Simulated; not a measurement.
# Co2YIS4, r2SCAN +U: a self-consistent calculation at fixed positions

Program: an electronic-structure code (development build), plane waves with its own PAW datasets. The cell is a known structure type with other elements put in, then strained and with its atoms displaced. It was generated, and needn't be a real material.

## Input

Lengths are in Å, energies in eV and positions fractional. Keys for the starting density, mixing and convergence are left out.

```yaml
crystal:
  lattice:
    - [4.04306, -0.040204, -0.109698]
    - [-0.040204, 3.913369, -0.03187]
    - [-0.268835, -0.078103, 10.055734]
  atoms:
    - { symbol: Co, position: [0.50605, 0.509494, 0.739943] }
    - { symbol: Co, position: [0.493882, 0.497856, 0.25612] }
    - { symbol: "Y", position: [0.992904, 0.993509, 0.003903] }
    - { symbol: I, position: [0.008579, 0.006725, 0.499059] }
    - { symbol: S, position: [0.507245, 0.988333, 0.857453] }
    - { symbol: S, position: [0.995702, 0.497351, 0.860845] }
    - { symbol: S, position: [0.511267, 0.013175, 0.143881] }
    - { symbol: S, position: [0.008222, 0.493875, 0.149375] }
kpoints:
  mp_grid: { grid: [5, 5, 2], shift: [0.0, 0.0, 0.0] }
magnetization:
  spin_polarized: true
  magnetic_field: 35.08
scf:
  occupations: { method: fermi_dirac }
hamiltonian:
  pseudopotentials: { kind: paw }
  xc: r2scan
  hubbard:
    projectors: all-electron-ortho-atomic
    sites: [{ species: Co, l: d, u_eff: 5.34 }]
basis:
  ecutwfc: 500
```

## Result

- Free energy: -25270.8188 eV per cell, -3158.8524 eV per atom (its zero depends on the PAW datasets)
- Energy extrapolated to zero smearing: -25270.7877 eV per cell
- Valence electrons: 86
- k-points at the start of the run: 26
- Spin: collinear
- Total spin moment of the cell: about 4.7 μB

Electrons near each atom are the smooth valence density's integral over a sphere (radii in Å: Co 1.39, Y 1.40, I 1.40, S 1.32). The spheres may overlap, only waves up to 11 Å⁻¹ are summed, and the values aren't ionic charges. The spin moments are the program's own, from other spheres that don't overlap.

| Atom | Electrons | Spin moment, μB |
|---|---|---|
| Co 1 | 16.29 | 2.42 |
| Co 2 | 16.45 | 2.39 |
| Y 3 | 9.77 | 0.00 |
| I 4 | 15.07 | 0.03 |
| S 5 | 5.69 | -0.09 |
| S 6 | 5.68 | -0.10 |
| S 7 | 5.73 | -0.09 |
| S 8 | 5.73 | -0.09 |

Long-wave Fourier components of the smooth valence density, as its integral over the cell times exp(-iG·r), in electrons:

| h k l | d, Å | Re | Im |
|---|---|---|---|
| 0 0 1 | 10.044 | 6.14 | -0.62 |
| 0 0 2 | 5.022 | -11.8 | -0.81 |
| 1 0 0 | 4.038 | -8.20 | -0.02 |
| 0 1 0 | 3.912 | -8.30 | 0.16 |
| 1 0 -1 | 3.819 | -2.78 | 1.51 |
| 1 0 1 | 3.678 | -5.17 | 0.80 |
| 0 1 -1 | 3.666 | -2.41 | 0.66 |
| 0 1 1 | 3.625 | -5.38 | 0.53 |
| 0 0 3 | 3.348 | -12.8 | 0.12 |
| 1 0 -2 | 3.233 | 42.2 | -0.90 |
| 0 1 -2 | 3.112 | 41.6 | -1.13 |
| 1 0 2 | 3.067 | 40.7 | 0.20 |
| 0 1 2 | 3.062 | 40.5 | -0.36 |
| 1 -1 0 | 2.840 | 29.0 | 0.94 |

This state isn't known to be the ground state.
